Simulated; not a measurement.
# Y2Ni4, r2SCAN with spin-orbit coupling: a self-consistent calculation at fixed positions

Program: an electronic-structure code (development build), plane waves with its own PAW datasets. The cell is strained, with displaced atoms. It was generated, and needn't be a real material.

## Input

Lengths are in Å, energies in eV and positions fractional. Keys for the starting density, mixing and convergence are left out.

```yaml
crystal:
  lattice:
    - [0.006884, 3.609302, 3.567809]
    - [3.533819, -0.047341, 3.622034]
    - [3.551545, 3.681253, -0.065067]
  atoms:
    - { symbol: "Y", position: [0.987286, 0.06213, 0.002034] }
    - { symbol: "Y", position: [0.253798, 0.272121, 0.224173] }
    - { symbol: Ni, position: [0.612253, 0.615035, 0.637571], spin: 2, spin_axis: [0.69426, 0.71961, -0.01272] }
    - { symbol: Ni, position: [0.062958, 0.648198, 0.647074], spin: 2, spin_axis: [0.69426, 0.71961, -0.01272] }
    - { symbol: Ni, position: [0.560793, 0.60578, 0.187067], spin: 2, spin_axis: [0.69426, 0.71961, -0.01272] }
    - { symbol: Ni, position: [0.572736, 0.095379, 0.699514], spin: 2, spin_axis: [0.69426, 0.71961, -0.01272] }
kpoints:
  mp_grid: { grid: [5, 4, 4], shift: [0.5, 0.5, 0.0] }
magnetization:
  noncollinear: true
  spin_orbit: true
scf:
  occupations: { method: fermi_dirac }
hamiltonian:
  pseudopotentials: { kind: paw_fr }
  xc: r2scan
basis:
  ecutwfc: 500
```

## Result

- Free energy: -31086.5939 eV per cell, -5181.0990 eV per atom (its zero depends on the PAW datasets)
- Energy extrapolated to zero smearing: -31086.5314 eV per cell
- Valence electrons: 94
- k-points at the start of the run: 80
- Spin: spinor wavefunctions, with every site's spin moment under 0.01 μB

Electrons near each atom are the smooth valence density's integral over a sphere (radii in Å: Y 1.40, Ni 1.38). The spheres may overlap, only waves up to 11 Å⁻¹ are summed, and the values aren't ionic charges.

| Atom | Electrons |
|---|---|
| Y 1 | 9.08 |
| Y 2 | 9.07 |
| Ni 3 | 17.76 |
| Ni 4 | 17.77 |
| Ni 5 | 17.80 |
| Ni 6 | 17.83 |

Long-wave Fourier components of the smooth valence density, as its integral over the cell times exp(-iG·r), in electrons:

| h k l | d, Å | Re | Im |
|---|---|---|---|
| 0 0 1 | 4.227 | -9.87 | 17.4 |
| 0 1 0 | 4.199 | -14.7 | 13.6 |
| 1 1 1 | 4.130 | -12.5 | -19.3 |
| 1 0 0 | 4.119 | -18.8 | 10.1 |
| 1 0 1 | 3.667 | -5.92 | -0.79 |
| 1 1 0 | 3.626 | -1.58 | -1.14 |
| 0 1 1 | 3.539 | 3.16 | -3.12 |
| 0 1 -1 | 2.622 | 12.4 | -15.2 |
| 1 1 2 | 2.555 | 7.46 | -2.93 |
| 1 -1 0 | 2.538 | 9.29 | -2.09 |
| 2 1 1 | 2.537 | 7.24 | 2.12 |
| 1 0 -1 | 2.536 | 9.80 | -4.65 |
| 1 2 1 | 2.529 | 7.30 | -5.10 |
| 1 0 2 | 2.227 | 25.7 | 8.56 |

This state isn't known to be the ground state.
